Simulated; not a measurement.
# NH3, a composed functional: a self-consistent calculation at fixed positions

Program: an electronic-structure code (development build), plane waves with its own PAW datasets. The system is an isolated atom, molecule or cluster in a periodic box.

## Input

Lengths are in Å, energies in eV and positions fractional. Keys for the starting density, mixing and convergence are left out.

```yaml
crystal:
  lattice:
    - [12.674763, 0.0, 0.0]
    - [0.0, 13.014781, 0.0]
    - [0.0, 0.0, 13.139199]
  atoms:
    - { symbol: "N", position: [0.527908273, 0.48351483, 0.481312482] }
    - { symbol: H, position: [0.522089816, 0.546121123, 0.500331321] }
    - { symbol: H, position: [0.466054793, 0.476447592, 0.449580986] }
    - { symbol: H, position: [0.533945207, 0.453878877, 0.550419014] }
kpoints:
  mp_grid: { grid: [1, 1, 1], shift: [0.0, 0.0, 0.0] }
magnetization:
  spin_polarized: false
scf:
  occupations: { method: cold, width: 0.0203 }
  lower_state_search: "off"
hamiltonian:
  pseudopotentials: { kind: paw }
  xc: { exchange: { rpbe: 0.5, pbe: 0.5 }, correlation: lyp }
basis:
  ecutwfc: 420
```

## Result

- Free energy: -432.2466 eV per cell, -108.0616 eV per atom (its zero depends on the PAW datasets)
- Energy extrapolated to zero smearing: -432.2466 eV per cell
- Valence electrons: 8
- k-points at the start of the run: 1
- Spin: not polarised

Electrons near each atom are the smooth valence density's integral over a sphere (radii in Å: N 1.02, H 0.66). The spheres may overlap, only waves up to 11 Å⁻¹ are summed, and the values aren't ionic charges.

| Atom | Electrons |
|---|---|
| N 1 | 5.77 |
| H 2 | 1.35 |
| H 3 | 1.24 |
| H 4 | 1.02 |

Long-wave Fourier components of the smooth valence density, as its integral over the cell times exp(-iG·r), in electrons:

| h k l | d, Å | Re | Im |
|---|---|---|---|
| 0 0 1 | 13.139 | -7.69 | -0.66 |
| 0 1 0 | 13.015 | -7.71 | -0.69 |
| 1 0 0 | 12.675 | -7.65 | 1.10 |
| 0 1 1 | 9.246 | 7.38 | 1.30 |
| 0 1 -1 | 9.246 | 7.46 | 0.01 |
| 1 0 1 | 9.122 | 7.42 | -0.43 |
| 1 0 -1 | 9.122 | 7.31 | -1.69 |
| 1 1 0 | 9.080 | 7.48 | -0.40 |
| 1 -1 0 | 9.080 | 7.28 | -1.71 |
| 1 1 1 | 7.470 | -7.21 | -0.21 |
| 1 1 -1 | 7.470 | -7.18 | 1.01 |
| 1 -1 1 | 7.470 | -7.10 | 1.02 |
| 1 -1 -1 | 7.470 | -6.92 | 2.26 |
| 0 0 2 | 6.570 | 6.86 | 1.22 |

This state isn't known to be the ground state.
